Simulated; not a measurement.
# B4Os4, r2SCAN: a self-consistent calculation at fixed positions

Program: an electronic-structure code (development build), plane waves with its own PAW datasets. The cell is a known structure type with other elements put in, at an estimated volume. It was generated, and needn't be a real material.

## Input

Lengths are in Å, energies in eV and positions fractional. Keys for the starting density, mixing and convergence are left out.

```yaml
crystal:
  lattice:
    - [4.23629166, 0.0, 0.0]
    - [0.0, 4.23629166, 0.0]
    - [0.0, 0.0, 4.23629166]
  atoms:
    - { symbol: B, position: [0.84, 0.84, 0.84] }
    - { symbol: B, position: [0.66, 0.16, 0.34] }
    - { symbol: B, position: [0.34, 0.66, 0.16] }
    - { symbol: B, position: [0.16, 0.34, 0.66] }
    - { symbol: Os, position: [0.14, 0.14, 0.14] }
    - { symbol: Os, position: [0.36, 0.86, 0.64] }
    - { symbol: Os, position: [0.64, 0.36, 0.86] }
    - { symbol: Os, position: [0.86, 0.64, 0.36] }
kpoints:
  mp_grid: { grid: [4, 4, 4], shift: [0.5, 0.5, 0.5] }
magnetization:
  spin_polarized: false
scf:
  occupations: { method: fermi_dirac }
  lower_state_search: "off"
hamiltonian:
  pseudopotentials: { kind: paw }
  xc: r2scan
basis:
  ecutwfc: 500
```

## Result

- Free energy: -46214.5657 eV per cell, -5776.8207 eV per atom (its zero depends on the PAW datasets)
- Energy extrapolated to zero smearing: -46214.5146 eV per cell
- Valence electrons: 76
- k-points at the start of the run: 4
- Spin: not polarised

Electrons near each atom are the smooth valence density's integral over a sphere (radii in Å: B 1.15, Os 1.40). The spheres may overlap, only waves up to 11 Å⁻¹ are summed, and the values aren't ionic charges.

| Atom | Electrons |
|---|---|
| B 1 | 3.24 |
| B 2 | 3.24 |
| B 3 | 3.24 |
| B 4 | 3.24 |
| Os 5 | 15.75 |
| Os 6 | 15.75 |
| Os 7 | 15.75 |
| Os 8 | 15.75 |

Long-wave Fourier components of the smooth valence density, as the integral over the cell of the density times exp(-iG·r), in electrons:

| h k l | d, Å | Re | Im |
|---|---|---|---|
| 0 1 1 | 2.995 | 0.00 | -15.4 |
| 0 1 -1 | 2.995 | 0.00 | -15.4 |
| 1 0 1 | 2.995 | 0.00 | -15.4 |
| 1 0 -1 | 2.995 | 0.00 | 15.4 |
| 1 1 0 | 2.995 | 0.00 | -15.4 |
| 1 -1 0 | 2.995 | 0.00 | -15.4 |
| 1 1 1 | 2.446 | 7.96 | 10.8 |
| 1 1 -1 | 2.446 | 7.96 | -10.8 |
| 1 -1 1 | 2.446 | 7.96 | -10.8 |
| 1 -1 -1 | 2.446 | 7.96 | 10.8 |
| 0 0 2 | 2.118 | -5.21 | 0.00 |
| 0 2 0 | 2.118 | -5.21 | 0.00 |
| 2 0 0 | 2.118 | -5.21 | 0.00 |
| 0 1 2 | 1.895 | 0.00 | -10.7 |

This state isn't known to be the ground state.
